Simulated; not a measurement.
# HSiGaCa, a composed functional: a self-consistent calculation at fixed positions

Program: an electronic-structure code (development build), plane waves with its own PAW datasets. The cell is strained, with displaced atoms. It was generated, and needn't be a real material.

## Input

Lengths are in Å, energies in eV and positions fractional. Keys for the starting density, mixing and convergence are left out.

```yaml
crystal:
  lattice:
    - [4.127532, 0.017573, 0.050969]
    - [-2.048547, 3.605279, -0.027024]
    - [0.059338, -0.002069, 4.798009]
  atoms:
    - { symbol: H, position: [0.678882, 0.356644, 0.930494] }
    - { symbol: Si, position: [0.332149, 0.68387, 0.419526] }
    - { symbol: Ga, position: [0.656975, 0.336969, 0.561032] }
    - { symbol: Ca, position: [0.003444, 0.99159, 0.996553] }
kpoints:
  mp_grid: { grid: [5, 5, 4], shift: [0.0, 0.0, 0.0] }
magnetization:
  spin_polarized: false
scf:
  occupations: { method: tetrahedron }
  lower_state_search: "off"
hamiltonian:
  pseudopotentials: { kind: paw }
  xc: { exchange: pbe, correlation: pbe }
basis:
  ecutwfc: 420
```

## Result

- Free energy: -6252.9645 eV per cell, -1563.2411 eV per atom (its zero depends on the PAW datasets)
- Valence electrons: 28
- k-points at the start of the run: 51
- Spin: not polarised

Electrons near each atom are the smooth valence density's integral over a sphere (radii in Å: H 0.66, Si 1.40, Ga 1.40, Ca 1.40). The spheres may overlap, only waves up to 11 Å⁻¹ are summed, and the values aren't ionic charges.

| Atom | Electrons |
|---|---|
| H 1 | 0.66 |
| Si 2 | 3.34 |
| Ga 3 | 12.22 |
| Ca 4 | 8.42 |

Long-wave Fourier components of the smooth valence density, as its integral over the cell times exp(-iG·r), in electrons:

| h k l | d, Å | Re | Im |
|---|---|---|---|
| 0 0 1 | 4.797 | -4.05 | 3.43 |
| 0 1 0 | 3.614 | 0.00 | -7.17 |
| 1 0 0 | 3.597 | -0.32 | 7.36 |
| 1 -1 0 | 3.571 | 0.74 | -8.79 |
| 1 0 1 | 2.907 | 6.68 | -7.31 |
| 1 -1 1 | 2.895 | 12.8 | 4.70 |
| 0 1 -1 | 2.888 | 6.11 | 7.69 |
| 0 1 1 | 2.885 | 13.1 | 4.49 |
| 1 0 -1 | 2.849 | 13.4 | -4.10 |
| 1 -1 -1 | 2.835 | 5.35 | 6.94 |
| 0 0 2 | 2.398 | 10.9 | -4.55 |
| 1 1 0 | 2.088 | 11.5 | 0.27 |
| 1 -2 0 | 2.073 | 11.3 | 0.39 |
| 2 -1 0 | 2.063 | 11.2 | 0.66 |

This state isn't known to be the ground state.
